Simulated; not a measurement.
# Cs2I6Au2, r2SCAN: a self-consistent calculation at fixed positions

Program: an electronic-structure code (development build), plane waves with its own PAW datasets. The cell is a known structure type with other elements put in, at an estimated volume, with no exact symmetry. It was generated, and needn't be a real material.

## Input

Lengths are in Å, energies in eV and positions fractional. Keys for the starting density, mixing and convergence are left out.

```yaml
crystal:
  lattice:
    - [4.09789976, 7.26798156, -0.12377122]
    - [-4.04709159, 7.2386478, -0.17161571]
    - [0.03989383, -0.14220167, 6.83397086]
  atoms:
    - { symbol: Cs, position: [0.322606, 0.303984, 0.265107] }
    - { symbol: Cs, position: [0.671382, 0.667748, 0.772407] }
    - { symbol: I, position: [0.187129, 0.639209, 0.754633] }
    - { symbol: I, position: [0.31838, 0.881498, 0.296931] }
    - { symbol: I, position: [0.174649, 0.165528, 0.785307] }
    - { symbol: I, position: [0.844031, 0.303113, 0.246824] }
    - { symbol: I, position: [0.704042, 0.168426, 0.755853] }
    - { symbol: I, position: [0.805802, 0.825338, 0.254213] }
    - { symbol: Au, position: [0.993129, 0.030289, 0.001369] }
    - { symbol: Au, position: [0.025485, 0.998179, 0.549127] }
kpoints:
  mp_grid: { grid: [3, 3, 3], shift: [0.5, 0.5, 0.0] }
magnetization:
  spin_polarized: false
scf:
  occupations: { method: cold, width: 0.0183 }
  lower_state_search: "off"
hamiltonian:
  pseudopotentials: { kind: paw }
  xc: r2scan
basis:
  ecutwfc: 500
```

## Result

- Free energy: -82872.8278 eV per cell, -8287.2828 eV per atom (its zero depends on the PAW datasets)
- Energy extrapolated to zero smearing: -82872.8278 eV per cell
- Valence electrons: 158
- k-points at the start of the run: 14
- Spin: not polarised

Electrons near each atom are the smooth valence density's integral over a sphere (radii in Å: Cs 1.40, I 1.40, Au 1.40). The spheres may overlap, only waves up to 11 Å⁻¹ are summed, and the values aren't ionic charges.

| Atom | Electrons |
|---|---|
| Cs 1 | 6.68 |
| Cs 2 | 6.67 |
| I 3 | 15.05 |
| I 4 | 15.09 |
| I 5 | 15.14 |
| I 6 | 15.17 |
| I 7 | 15.14 |
| I 8 | 15.07 |
| Au 9 | 17.86 |
| Au 10 | 17.79 |

Long-wave Fourier components of the smooth valence density, as the integral over the cell of the density times exp(-iG·r), in electrons:

| h k l | d, Å | Re | Im |
|---|---|---|---|
| 1 1 0 | 7.248 | 38.4 | -9.86 |
| 1 0 0 | 7.123 | 43.8 | -1.99 |
| 0 1 0 | 7.078 | 46.9 | -8.71 |
| 0 0 1 | 6.829 | 0.95 | 5.17 |
| 1 1 -1 | 5.076 | 13.3 | -11.1 |
| 0 1 -1 | 4.991 | -12.3 | -4.90 |
| 1 0 -1 | 4.954 | -10.8 | 0.23 |
| 1 0 1 | 4.906 | 18.5 | 10.1 |
| 1 1 1 | 4.871 | -15.7 | 11.5 |
| 0 1 1 | 4.841 | 9.36 | -10.9 |
| 2 1 0 | 4.170 | 14.6 | -1.53 |
| 1 2 0 | 4.142 | 10.9 | -23.9 |
| 1 -1 0 | 4.072 | 14.6 | 5.95 |
| 2 2 0 | 3.624 | -1.62 | -6.25 |

This state isn't known to be the ground state.
